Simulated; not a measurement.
# Sc6Tl2B2, r2SCAN: a self-consistent calculation at fixed positions

Program: an electronic-structure code (development build), plane waves with its own PAW datasets. The cell is a crystal's, with a point defect. It was generated, and needn't be a real material.

## Input

Lengths are in Å, energies in eV and positions fractional. Keys for the starting density, mixing and convergence are left out.

```yaml
crystal:
  lattice:
    - [9.432266, -0.018585, -0.133934]
    - [-0.009293, 4.435653, -0.079866]
    - [-0.066967, -0.079866, 4.540375]
  atoms:
    - { symbol: Sc, position: [0.976445, 0.024702, 0.996266] }
    - { symbol: Tl, position: [0.508979, 0.032244, 0.974507] }
    - { symbol: Tl, position: [0.991433, 0.523194, 0.53135] }
    - { symbol: Sc, position: [0.50177, 0.469157, 0.474377] }
    - { symbol: Sc, position: [0.245709, 0.043939, 0.51253] }
    - { symbol: Sc, position: [0.731026, 0.026662, 0.504888] }
    - { symbol: Sc, position: [0.230393, 0.519912, 0.078394] }
    - { symbol: Sc, position: [0.75197, 0.53073, 0.012337] }
    - { symbol: B, position: [0.248259, 0.52097, 0.511728] }
    - { symbol: B, position: [0.74916, 0.517609, 0.505638] }
kpoints:
  mp_grid: { grid: [2, 4, 4], shift: [0.0, 0.5, 0.0] }
magnetization:
  spin_polarized: false
scf:
  occupations: { method: fermi_dirac }
  lower_state_search: "off"
hamiltonian:
  pseudopotentials: { kind: paw }
  xc: r2scan
basis:
  ecutwfc: 500
```

## Result

- Free energy: -36073.6324 eV per cell, -3607.3632 eV per atom (its zero depends on the PAW datasets)
- Energy extrapolated to zero smearing: -36073.4887 eV per cell
- Valence electrons: 98
- k-points at the start of the run: 16
- Spin: not polarised

Electrons near each atom are the smooth valence density's integral over a sphere (radii in Å: Sc 1.40, Tl 1.40, B 1.15). The spheres may overlap, only waves up to 11 Å⁻¹ are summed, and the values aren't ionic charges.

| Atom | Electrons |
|---|---|
| Sc 1 | 9.46 |
| Tl 2 | 11.48 |
| Tl 3 | 11.58 |
| Sc 4 | 9.59 |
| Sc 5 | 9.76 |
| Sc 6 | 9.81 |
| Sc 7 | 9.84 |
| Sc 8 | 9.75 |
| B 9 | 3.10 |
| B 10 | 3.06 |

Long-wave Fourier components of the smooth valence density, as its integral over the cell times exp(-iG·r), in electrons:

| h k l | d, Å | Re | Im |
|---|---|---|---|
| 1 0 0 | 9.429 | 0.25 | 2.96 |
| 2 0 0 | 4.715 | -2.07 | -2.25 |
| 0 0 1 | 4.537 | -5.34 | -1.19 |
| 0 1 0 | 4.434 | -4.72 | -3.90 |
| 1 0 -1 | 4.135 | 2.20 | 0.84 |
| 1 0 1 | 4.043 | -3.51 | 3.35 |
| 1 -1 0 | 4.020 | -3.11 | -2.43 |
| 1 1 0 | 4.005 | -5.31 | 4.89 |
| 2 0 -1 | 3.318 | 4.95 | -3.40 |
| 2 -1 0 | 3.238 | 3.44 | 2.28 |
| 0 1 -1 | 3.229 | 5.01 | -2.87 |
| 2 0 1 | 3.223 | 3.18 | 5.67 |
| 2 1 0 | 3.222 | 2.99 | -2.15 |
| 3 0 0 | 3.143 | -1.25 | 5.38 |

This state isn't known to be the ground state.
